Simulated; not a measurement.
# N3Cl3Ga, PBEsol: a self-consistent calculation at fixed positions

Program: an electronic-structure code (development build), plane waves with its own PAW datasets. The cell is a known structure type with other elements put in, then strained and with its atoms displaced. It was generated, and needn't be a real material.

## Input

Lengths are in Å, energies in eV and positions fractional. Keys for the starting density, mixing and convergence are left out.

```yaml
crystal:
  lattice:
    - [5.119524, -0.01132, -0.00737]
    - [-0.01132, 5.127304, 0.010279]
    - [-0.00737, 0.010279, 5.097337]
  atoms:
    - { symbol: "N", position: [0.515208, 0.498806, 0.00727] }
    - { symbol: "N", position: [0.995054, 0.521715, 0.464736] }
    - { symbol: "N", position: [0.485967, 0.987555, 0.49785] }
    - { symbol: Cl, position: [0.508674, 0.991502, 0.005043] }
    - { symbol: Cl, position: [0.025106, 0.496279, 0.987758] }
    - { symbol: Cl, position: [0.022224, 0.98073, 0.496018] }
    - { symbol: Ga, position: [0.480638, 0.511151, 0.459898] }
kpoints:
  mp_grid: { grid: [4, 4, 4], shift: [0.0, 0.5, 0.5] }
magnetization:
  spin_polarized: false
scf:
  occupations: { method: gaussian, width: 0.0843 }
  lower_state_search: "off"
hamiltonian:
  pseudopotentials: { kind: paw }
  xc: pbesol
basis:
  ecutwfc: 420
```

## Result

- Free energy: -8048.4455 eV per cell, -1149.7779 eV per atom (its zero depends on the PAW datasets)
- Energy extrapolated to zero smearing: -8048.4160 eV per cell
- Valence electrons: 49
- k-points at the start of the run: 32
- Spin: not polarised

Electrons near each atom are the smooth valence density's integral over a sphere (radii in Å: N 1.02, Cl 1.28, Ga 1.40). The spheres may overlap, only waves up to 11 Å⁻¹ are summed, and the values aren't ionic charges.

| Atom | Electrons |
|---|---|
| N 1 | 4.18 |
| N 2 | 4.16 |
| N 3 | 4.17 |
| Cl 4 | 5.90 |
| Cl 5 | 5.88 |
| Cl 6 | 5.88 |
| Ga 7 | 11.40 |

Long-wave Fourier components of the smooth valence density, as its integral over the cell times exp(-iG·r), in electrons:

| h k l | d, Å | Re | Im |
|---|---|---|---|
| 0 1 0 | 5.127 | -9.76 | 2.47 |
| 1 0 0 | 5.120 | -9.82 | -2.47 |
| 0 0 1 | 5.097 | -9.27 | -3.81 |
| 1 -1 0 | 3.631 | 1.72 | 0.97 |
| 0 1 1 | 3.622 | 1.88 | 0.94 |
| 1 0 -1 | 3.617 | 1.89 | -0.34 |
| 1 1 0 | 3.615 | 2.03 | 0.45 |
| 0 1 -1 | 3.608 | 1.26 | -4.64 |
| 1 0 1 | 3.607 | 1.46 | 4.05 |
| 1 -1 -1 | 2.964 | -9.09 | 2.21 |
| 1 -1 1 | 2.950 | -8.58 | -1.47 |
| 1 1 1 | 2.950 | -8.99 | -1.89 |
| 1 1 -1 | 2.947 | -9.27 | 1.85 |
| 0 2 0 | 2.564 | 23.8 | -0.42 |

This state isn't known to be the ground state.
